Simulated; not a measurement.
# FeO3La, r2SCAN: a self-consistent calculation at fixed positions

Program: an electronic-structure code (development build), plane waves with its own PAW datasets. The cell is strained, with displaced atoms. It was generated, and needn't be a real material.

## Input

Lengths are in Å, energies in eV and positions fractional. Keys for the starting density, mixing and convergence are left out.

```yaml
crystal:
  lattice:
    - [3.93687, -0.021992, -0.002425]
    - [-0.021992, 3.938946, 0.00234]
    - [-0.002425, 0.00234, 3.90697]
  atoms:
    - { symbol: Fe, position: [0.509347, 0.453282, 0.575103] }
    - { symbol: O, position: [0.556041, 0.493858, 0.012686] }
    - { symbol: O, position: [0.041268, 0.458733, 0.524813] }
    - { symbol: O, position: [0.504503, 0.005254, 0.574932] }
    - { symbol: La, position: [0.982132, 0.988966, 0.963482] }
kpoints:
  mp_grid: { grid: [5, 5, 5], shift: [0.5, 0.5, 0.0] }
magnetization:
  spin_polarized: false
scf:
  occupations: { method: fermi_dirac }
  lower_state_search: "off"
hamiltonian:
  pseudopotentials: { kind: paw }
  xc: r2scan
basis:
  ecutwfc: 500
```

## Result

- Free energy: -12459.9960 eV per cell, -2491.9992 eV per atom (its zero depends on the PAW datasets)
- Energy extrapolated to zero smearing: -12459.9057 eV per cell
- Valence electrons: 45
- k-points at the start of the run: 63
- Spin: not polarised

Electrons near each atom are the smooth valence density's integral over a sphere (radii in Å: Fe 1.40, O 0.95, La 1.40). The spheres may overlap, only waves up to 11 Å⁻¹ are summed, and the values aren't ionic charges.

| Atom | Electrons |
|---|---|
| Fe 1 | 17.12 |
| O 2 | 5.77 |
| O 3 | 5.72 |
| O 4 | 5.77 |
| La 5 | 8.14 |

Long-wave Fourier components of the smooth valence density, as the integral over the cell of the density times exp(-iG·r), in electrons:

| h k l | d, Å | Re | Im |
|---|---|---|---|
| 0 1 0 | 3.939 | -11.5 | -5.01 |
| 1 0 0 | 3.937 | -12.0 | 2.02 |
| 0 0 1 | 3.907 | -10.3 | 9.88 |
| 1 -1 0 | 2.800 | 9.64 | -3.12 |
| 0 1 1 | 2.776 | 10.2 | 1.82 |
| 1 0 -1 | 2.775 | 8.81 | 7.42 |
| 0 1 -1 | 2.772 | 6.95 | 6.34 |
| 1 0 1 | 2.771 | 8.52 | -2.83 |
| 1 1 0 | 2.769 | 9.39 | 2.09 |
| 1 -1 -1 | 2.278 | 2.72 | -2.28 |
| 1 -1 1 | 2.274 | 4.91 | 2.07 |
| 1 1 -1 | 2.259 | 5.26 | -5.09 |
| 1 1 1 | 2.259 | 2.67 | -0.67 |
| 0 2 0 | 1.969 | 16.6 | 6.24 |

This state isn't known to be the ground state. Spin polarisation was switched off, and a magnetic state may lie much lower.
